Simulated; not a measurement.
# Mo2InO8Rb, r2SCAN: a self-consistent calculation at fixed positions

Program: an electronic-structure code (development build), plane waves with its own PAW datasets. The cell matches entry 1524298 of the Crystallography Open Database, at 1.041 times its volume per atom.

## Input

Lengths are in Å, energies in eV and positions fractional. Keys for the starting density, mixing and convergence are left out.

```yaml
crystal:
  lattice:
    - [5.895143, 0.0, 0.0]
    - [-2.947571, 5.105343, 0.0]
    - [0.0, 0.0, 7.725403]
  atoms:
    - { symbol: Mo, position: [0.3333, 0.6667, 0.24013] }
    - { symbol: Mo, position: [0.6667, 0.3333, 0.75987] }
    - { symbol: In, position: [0.0, 0.0, 0.0] }
    - { symbol: O, position: [0.3333, 0.6667, 0.4935] }
    - { symbol: O, position: [0.6667, 0.3333, 0.5065] }
    - { symbol: Rb, position: [0.0, 0.0, 0.5] }
    - { symbol: O, position: [0.151, 0.302, 0.1738] }
    - { symbol: O, position: [0.698, 0.849, 0.1738] }
    - { symbol: O, position: [0.151, 0.849, 0.1738] }
    - { symbol: O, position: [0.302, 0.151, 0.8262] }
    - { symbol: O, position: [0.849, 0.698, 0.8262] }
    - { symbol: O, position: [0.849, 0.151, 0.8262] }
kpoints:
  mp_grid: { grid: [4, 4, 3], shift: [0.0, 0.0, 0.0] }
magnetization:
  spin_polarized: false
scf:
  occupations: { method: fermi_dirac }
  lower_state_search: "off"
hamiltonian:
  pseudopotentials: { kind: paw }
  xc: r2scan
basis:
  ecutwfc: 500
```

## Result

- Free energy: -23373.5851 eV per cell, -1947.7988 eV per atom (its zero depends on the PAW datasets)
- Energy extrapolated to zero smearing: -23373.5851 eV per cell
- Valence electrons: 98
- k-points at the start of the run: 17
- Spin: not polarised

Electrons near each atom are the smooth valence density's integral over a sphere (radii in Å: Mo 1.40, In 1.40, O 0.95, Rb 1.40). The spheres may overlap, only waves up to 11 Å⁻¹ are summed, and the values aren't ionic charges.

| Atom | Electrons |
|---|---|
| Mo 1 | 12.85 |
| Mo 2 | 12.85 |
| In 3 | 12.00 |
| O 4 | 5.48 |
| O 5 | 5.48 |
| Rb 6 | 7.47 |
| O 7 | 5.67 |
| O 8 | 5.67 |
| O 9 | 5.67 |
| O 10 | 5.67 |
| O 11 | 5.67 |
| O 12 | 5.67 |

Long-wave Fourier components of the smooth valence density, as its integral over the cell times exp(-iG·r), in electrons:

| h k l | d, Å | Re | Im |
|---|---|---|---|
| 0 0 1 | 7.725 | 9.69 | 0.00 |
| 1 0 0 | 5.105 | 9.91 | 0.00 |
| 0 1 0 | 5.105 | 9.91 | 0.00 |
| 1 -1 0 | 5.105 | 9.90 | 0.00 |
| 1 0 1 | 4.259 | -11.2 | 0.00 |
| 1 0 -1 | 4.259 | 35.8 | 0.00 |
| 0 1 1 | 4.259 | 35.8 | 0.00 |
| 0 1 -1 | 4.259 | -11.2 | 0.00 |
| 1 -1 1 | 4.259 | 35.8 | 0.00 |
| 1 -1 -1 | 4.259 | -11.2 | 0.00 |
| 0 0 2 | 3.863 | -11.3 | 0.00 |
| 1 0 2 | 3.080 | 4.56 | 0.00 |
| 1 0 -2 | 3.080 | 16.6 | 0.00 |
| 0 1 2 | 3.080 | 16.6 | 0.00 |

This state isn't known to be the ground state.
